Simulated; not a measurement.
# Ca4Sb2, a composed functional: a self-consistent calculation at fixed positions

Program: an electronic-structure code (development build), plane waves with its own PAW datasets. The cell is a slab in vacuum. It was generated, and needn't be a real material.

## Input

Lengths are in Å, energies in eV and positions fractional. Keys for the starting density, mixing and convergence are left out.

```yaml
crystal:
  lattice:
    - [4.900349, 0.0, 0.0]
    - [-2.095962, -8.575551, 0.0]
    - [0.0, 0.0, 19.82241438]
  atoms:
    - { symbol: Ca, position: [0.617516, 0.164208, 0.51345732] }
    - { symbol: Ca, position: [0.031112, 0.995849, 0.4288075] }
    - { symbol: Ca, position: [0.715569, 0.543488, 0.5711925] }
    - { symbol: Ca, position: [0.340982, 0.709611, 0.45469074] }
    - { symbol: Sb, position: [0.868662, 0.891267, 0.55371165] }
    - { symbol: Sb, position: [0.188139, 0.329699, 0.47597082] }
kpoints:
  mp_grid: { grid: [4, 2, 1], shift: [0.0, 0.0, 0.0] }
magnetization:
  spin_polarized: false
scf:
  occupations: { method: fermi_dirac, width: 0.0244 }
  lower_state_search: "off"
hamiltonian:
  pseudopotentials: { kind: paw }
  xc: { exchange: { rpbe: 0.39, b88: 0.61 }, correlation: pbe }
efield:
  axis: 3
  dipole_correction: true
basis:
  ecutwfc: 420
```

## Result

- Free energy: -20287.2306 eV per cell, -3381.2051 eV per atom (its zero depends on the PAW datasets)
- Energy extrapolated to zero smearing: -20287.2232 eV per cell
- Valence electrons: 70
- k-points at the start of the run: 6
- Spin: not polarised

Electrons near each atom are the smooth valence density's integral over a sphere (radii in Å: Ca 1.40, Sb 1.40). The spheres may overlap, only waves up to 11 Å⁻¹ are summed, and the values aren't ionic charges.

| Atom | Electrons |
|---|---|
| Ca 1 | 8.52 |
| Ca 2 | 8.57 |
| Ca 3 | 8.36 |
| Ca 4 | 8.35 |
| Sb 5 | 13.23 |
| Sb 6 | 13.23 |

Long-wave Fourier components of the smooth valence density, as its integral over the cell times exp(-iG·r), in electrons:

| h k l | d, Å | Re | Im |
|---|---|---|---|
| 0 0 1 | 19.822 | -65.5 | 0.72 |
| 0 0 2 | 9.911 | 53.4 | -1.19 |
| 0 1 0 | 8.576 | 7.13 | 0.23 |
| 0 1 1 | 7.871 | -9.14 | -1.04 |
| 0 1 -1 | 7.871 | -3.74 | 2.51 |
| 0 0 3 | 6.607 | -37.0 | 1.17 |
| 0 1 2 | 6.485 | 9.49 | -0.77 |
| 0 1 -2 | 6.485 | -0.21 | -5.83 |
| 0 1 3 | 5.234 | -8.32 | 4.97 |
| 0 1 -3 | 5.234 | 3.74 | 8.37 |
| 0 0 4 | 4.956 | 20.2 | -0.55 |
| 1 0 0 | 4.760 | 8.81 | 2.25 |
| 1 -1 0 | 4.658 | 17.8 | 6.18 |
| 1 0 1 | 4.629 | -18.1 | -2.52 |

This state isn't known to be the ground state.
